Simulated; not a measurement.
# MnPb2Li4, PBE with spin-orbit coupling: a self-consistent calculation at fixed positions

Program: an electronic-structure code (development build), plane waves with its own PAW datasets. The cell is a crystal's, with a point defect. It was generated, and needn't be a real material.

## Input

Lengths are in Å, energies in eV and positions fractional. Keys for the starting density, mixing and convergence are left out.

```yaml
crystal:
  lattice:
    - [-3.376645, 6.718105, 3.378086]
    - [3.330325, -0.000619, 3.333002]
    - [3.329989, 3.335865, -0.000282]
  atoms:
    - { symbol: Mn, position: [0.980064, 0.004809, 0.972142] }
    - { symbol: Pb, position: [0.288451, 0.736325, 0.505891] }
    - { symbol: Pb, position: [0.767161, 0.199822, 0.565785] }
    - { symbol: Li, position: [0.108774, 0.395565, 0.296607] }
    - { symbol: Li, position: [0.648059, 0.899958, 0.210418] }
    - { symbol: Li, position: [0.343684, 0.13121, 0.741933] }
    - { symbol: Li, position: [0.857075, 0.647045, 0.756607] }
kpoints:
  mp_grid: { grid: [3, 5, 5], shift: [0.5, 0.0, 0.5] }
magnetization:
  noncollinear: true
  spin_orbit: true
scf:
  occupations: { method: fermi_dirac }
hamiltonian:
  pseudopotentials: { kind: paw_fr }
  xc: pbe
basis:
  ecutwfc: 420
```

## Result

- Free energy: -28605.9246 eV per cell, -4086.5607 eV per atom (its zero depends on the PAW datasets)
- Energy extrapolated to zero smearing: -28605.7876 eV per cell
- Valence electrons: 55
- k-points at the start of the run: 38
- Spin: spinor wavefunctions, with every site's spin moment under 0.01 μB

Electrons near each atom are the smooth valence density's integral over a sphere (radii in Å: Mn 1.40, Pb 1.40, Li 1.40). The spheres may overlap, only waves up to 11 Å⁻¹ are summed, and the values aren't ionic charges.

| Atom | Electrons |
|---|---|
| Mn 1 | 14.04 |
| Pb 2 | 12.09 |
| Pb 3 | 12.19 |
| Li 4 | 2.75 |
| Li 5 | 2.80 |
| Li 6 | 2.72 |
| Li 7 | 2.81 |

Long-wave Fourier components of the smooth valence density, as its integral over the cell times exp(-iG·r), in electrons:

| h k l | d, Å | Re | Im |
|---|---|---|---|
| 1 0 0 | 7.777 | 13.1 | 2.38 |
| 1 0 1 | 4.024 | 9.12 | 5.29 |
| 0 1 0 | 4.021 | 14.4 | 0.15 |
| 0 1 1 | 4.018 | 13.9 | 2.72 |
| 2 0 0 | 3.888 | -7.56 | 9.27 |
| 1 -1 0 | 3.854 | -5.19 | 8.81 |
| 0 0 1 | 3.853 | -6.41 | 6.38 |
| 1 1 1 | 3.853 | -5.88 | 6.86 |
| 2 0 1 | 3.348 | 16.4 | -5.35 |
| 1 1 0 | 3.344 | 19.7 | 1.89 |
| 1 -1 -1 | 3.342 | 20.0 | -4.15 |
| 2 1 1 | 3.073 | 10.2 | 3.10 |
| 2 -1 0 | 3.073 | 9.60 | 3.19 |
| 1 0 -1 | 3.071 | 13.3 | 0.67 |

A later search on this cell and these settings reached a state 233 meV per atom lower, so the state above isn't the ground state.
